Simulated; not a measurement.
# Cu4Tb4Se8, r2SCAN: a self-consistent calculation at fixed positions

Program: an electronic-structure code (development build), plane waves with its own PAW datasets. The cell is a known structure type with other elements put in, at an estimated volume. It was generated, and needn't be a real material.

## Input

Lengths are in Å, energies in eV and positions fractional. Keys for the starting density, mixing and convergence are left out.

```yaml
crystal:
  lattice:
    - [6.15903, 0.0, 0.0]
    - [0.0, 3.887068, 0.0]
    - [0.0, 0.0, 14.843712]
  atoms:
    - { symbol: Cu, position: [0.7463, 0.75, 0.1721] }
    - { symbol: Cu, position: [0.7537, 0.25, 0.6721] }
    - { symbol: Cu, position: [0.2463, 0.75, 0.3279] }
    - { symbol: Cu, position: [0.2537, 0.25, 0.8279] }
    - { symbol: Tb, position: [0.2245, 0.25, 0.0636] }
    - { symbol: Tb, position: [0.2755, 0.75, 0.5636] }
    - { symbol: Tb, position: [0.7245, 0.25, 0.4364] }
    - { symbol: Tb, position: [0.7755, 0.75, 0.9364] }
    - { symbol: Se, position: [0.624, 0.25, 0.096] }
    - { symbol: Se, position: [0.876, 0.75, 0.596] }
    - { symbol: Se, position: [0.124, 0.25, 0.404] }
    - { symbol: Se, position: [0.376, 0.75, 0.904] }
    - { symbol: Se, position: [0.131, 0.75, 0.1787] }
    - { symbol: Se, position: [0.369, 0.25, 0.6787] }
    - { symbol: Se, position: [0.631, 0.75, 0.3213] }
    - { symbol: Se, position: [0.869, 0.25, 0.8213] }
kpoints:
  mp_grid: { grid: [3, 5, 2], shift: [0.5, 0.0, 0.0] }
magnetization:
  spin_polarized: false
scf:
  occupations: { method: fermi_dirac }
  lower_state_search: standard
hamiltonian:
  pseudopotentials: { kind: paw }
  xc: r2scan
basis:
  ecutwfc: 500
```

## Result

- Free energy: -110171.9063 eV per cell, -6885.7441 eV per atom (its zero depends on the PAW datasets)
- Energy extrapolated to zero smearing: -110171.7670 eV per cell
- Valence electrons: 280
- k-points at the start of the run: 12
- Spin: not polarised

Electrons near each atom are the smooth valence density's integral over a sphere (radii in Å: Cu 1.40, Tb 1.40, Se 1.40). The spheres may overlap, only waves up to 11 Å⁻¹ are summed, and the values aren't ionic charges.

| Atom | Electrons |
|---|---|
| Cu 1 | 18.75 |
| Cu 2 | 18.75 |
| Cu 3 | 18.75 |
| Cu 4 | 18.75 |
| Tb 5 | 16.97 |
| Tb 6 | 16.97 |
| Tb 7 | 16.97 |
| Tb 8 | 16.97 |
| Se 9 | 15.31 |
| Se 10 | 15.31 |
| Se 11 | 15.31 |
| Se 12 | 15.31 |
| Se 13 | 15.34 |
| Se 14 | 15.34 |
| Se 15 | 15.34 |
| Se 16 | 15.34 |

Long-wave Fourier components of the smooth valence density, as its integral over the cell times exp(-iG·r), in electrons:

| h k l | d, Å | Re | Im |
|---|---|---|---|
| 0 0 2 | 7.422 | -8.90 | 0.00 |
| 1 0 1 | 5.689 | -8.18 | 0.00 |
| 1 0 -1 | 5.689 | -8.18 | 0.00 |
| 1 0 2 | 4.740 | 17.9 | 0.00 |
| 1 0 -2 | 4.740 | -17.9 | 0.00 |
| 1 0 3 | 3.857 | -20.6 | 0.00 |
| 1 0 -3 | 3.857 | -20.6 | 0.00 |
| 0 1 1 | 3.760 | 51.6 | 0.00 |
| 0 1 -1 | 3.760 | -51.6 | 0.00 |
| 0 0 4 | 3.711 | -73.3 | 0.00 |
| 1 1 1 | 3.209 | -31.5 | 0.00 |
| 1 1 -1 | 3.209 | -31.5 | 0.00 |
| 1 -1 1 | 3.209 | 31.5 | 0.00 |
| 1 -1 -1 | 3.209 | 31.5 | 0.00 |

This state isn't known to be the ground state.
